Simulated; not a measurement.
# Gd4, PBE: a self-consistent calculation at fixed positions

Program: an electronic-structure code (development build), plane waves with its own PAW datasets. The cell matches entry 9008499 of the Crystallography Open Database, at 1.003 times its volume per atom.

## Input

Lengths are in Å, energies in eV and positions fractional. Keys for the starting density, mixing and convergence are left out.

```yaml
crystal:
  lattice:
    - [7.27944148, 0.0, 0.0]
    - [-1.81986037, 3.15209226, 0.0]
    - [0.0, 0.0, 5.78851737]
  atoms:
    - { symbol: Gd, position: [0.166665, 0.66667, 0.25] }
    - { symbol: Gd, position: [0.666665, 0.66667, 0.25] }
    - { symbol: Gd, position: [0.33333, 0.33333, 0.75] }
    - { symbol: Gd, position: [0.83333, 0.33333, 0.75] }
kpoints:
  mp_grid: { grid: [3, 6, 3], shift: [0.5, 0.0, 0.5] }
magnetization:
  spin_polarized: true
scf:
  occupations: { method: fermi_dirac }
hamiltonian:
  pseudopotentials: { kind: paw }
  xc: pbe
basis:
  ecutwfc: 420
```

## Result

- Free energy: -37329.0027 eV per cell, -9332.2507 eV per atom (its zero depends on the PAW datasets)
- Energy extrapolated to zero smearing: -37328.8673 eV per cell
- Valence electrons: 72
- k-points at the start of the run: 28 (the crystal's symmetry wasn't imposed)
- Spin: collinear
- Total spin moment of the cell: about 0.0 μB

Electrons near each atom are the smooth valence density's integral over a sphere (radii in Å: Gd 1.40). The spheres may overlap, only waves up to 11 Å⁻¹ are summed, and the values aren't ionic charges. The spin moments are the program's own, from other spheres that don't overlap.

| Atom | Electrons | Spin moment, μB |
|---|---|---|
| Gd 1 | 15.73 | -7.23 |
| Gd 2 | 15.73 | -7.23 |
| Gd 3 | 15.73 | 7.23 |
| Gd 4 | 15.73 | 7.23 |

Long-wave Fourier components of the smooth valence density, as its integral over the cell times exp(-iG·r), in electrons:

| h k l | d, Å | Re | Im |
|---|---|---|---|
| 0 1 0 | 3.152 | -21.6 | 0.00 |
| 2 0 0 | 3.152 | -21.6 | 0.00 |
| 2 -1 0 | 3.152 | -21.6 | -0.01 |
| 0 0 2 | 2.894 | -40.0 | 0.00 |
| 0 1 1 | 2.768 | 33.4 | 0.00 |
| 0 1 -1 | 2.768 | -33.4 | 0.00 |
| 2 0 1 | 2.768 | -33.4 | 0.00 |
| 2 0 -1 | 2.768 | 33.4 | 0.00 |
| 2 -1 1 | 2.768 | 33.4 | 0.00 |
| 2 -1 -1 | 2.768 | -33.4 | 0.00 |
| 0 1 2 | 2.132 | 14.5 | 0.00 |
| 0 1 -2 | 2.132 | 14.5 | 0.00 |
| 2 0 2 | 2.132 | 14.5 | 0.00 |
| 2 0 -2 | 2.132 | 14.5 | 0.00 |

This state isn't known to be the ground state.
